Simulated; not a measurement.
# NaO3Fe2, r2SCAN +U: a self-consistent calculation at fixed positions

Program: an electronic-structure code (development build), plane waves with its own PAW datasets. The cell matches entry 1529899 of the Crystallography Open Database, at 1.014 times its volume per atom.

## Input

Lengths are in Å, energies in eV and positions fractional. Keys for the starting density, mixing and convergence are left out.

```yaml
crystal:
  lattice:
    - [3.0608085, 0.0, 0.0]
    - [-1.53040425, 2.65073851, 0.0]
    - [0.0, 0.0, 7.81324861]
  atoms:
    - { symbol: Na, position: [0.0, 0.0, 0.5], spin: 0.0 }
    - { symbol: O, position: [0.33333, 0.66667, 0.665], spin: 0.0 }
    - { symbol: O, position: [0.66667, 0.33333, 0.335], spin: 0.0 }
    - { symbol: O, position: [0.0, 0.0, 0.0], spin: 0.0 }
    - { symbol: Fe, position: [0.33333, 0.66667, 0.1647], spin: 4.0 }
    - { symbol: Fe, position: [0.66667, 0.33333, 0.8353], spin: 4.0 }
kpoints:
  mp_grid: { grid: [7, 7, 3], shift: [0.0, 0.0, 0.0] }
magnetization:
  spin_polarized: true
scf:
  occupations: { method: fermi_dirac }
hamiltonian:
  pseudopotentials: { kind: paw }
  xc: r2scan
  hubbard:
    projectors: all-electron-ortho-atomic
    sites: [{ species: Fe, l: d, u_eff: 6.3 }]
basis:
  ecutwfc: 500
```

## Result

- Free energy: -12162.7573 eV per cell, -2027.1262 eV per atom (its zero depends on the PAW datasets)
- Energy extrapolated to zero smearing: -12162.7034 eV per cell
- Valence electrons: 59
- k-points at the start of the run: 74 (the crystal's symmetry wasn't imposed)
- Spin: collinear
- Total spin moment of the cell: about 7.0 μB

Electrons near each atom are the smooth valence density's integral over a sphere (radii in Å: Na 1.40, O 0.95, Fe 1.40). The spheres may overlap, only waves up to 11 Å⁻¹ are summed, and the values aren't ionic charges. The spin moments are the program's own, from other spheres that don't overlap.

| Atom | Electrons | Spin moment, μB |
|---|---|---|
| Na 1 | 8.91 | 0.00 |
| O 2 | 5.62 | -0.31 |
| O 3 | 5.62 | -0.31 |
| O 4 | 5.74 | 0.03 |
| Fe 5 | 15.21 | 3.52 |
| Fe 6 | 15.21 | 3.52 |

Long-wave Fourier components of the smooth valence density, as its integral over the cell times exp(-iG·r), in electrons:

| h k l | d, Å | Re | Im |
|---|---|---|---|
| 0 0 1 | 7.813 | 6.63 | 0.00 |
| 0 0 2 | 3.907 | -4.63 | 0.00 |
| 0 1 0 | 2.651 | -4.12 | -0.02 |
| 1 0 0 | 2.651 | -4.12 | -0.02 |
| 1 -1 0 | 2.651 | -4.09 | 0.00 |
| 0 0 3 | 2.604 | -15.0 | 0.00 |
| 0 1 1 | 2.510 | 3.79 | 0.04 |
| 0 1 -1 | 2.510 | -14.6 | 0.00 |
| 1 0 1 | 2.510 | -14.6 | 0.00 |
| 1 0 -1 | 2.510 | 3.79 | 0.04 |
| 1 -1 1 | 2.510 | 3.80 | 0.00 |
| 1 -1 -1 | 2.510 | -14.5 | 0.00 |
| 0 1 2 | 2.193 | 34.2 | 0.00 |
| 0 1 -2 | 2.193 | -3.99 | 0.14 |

This state isn't known to be the ground state.
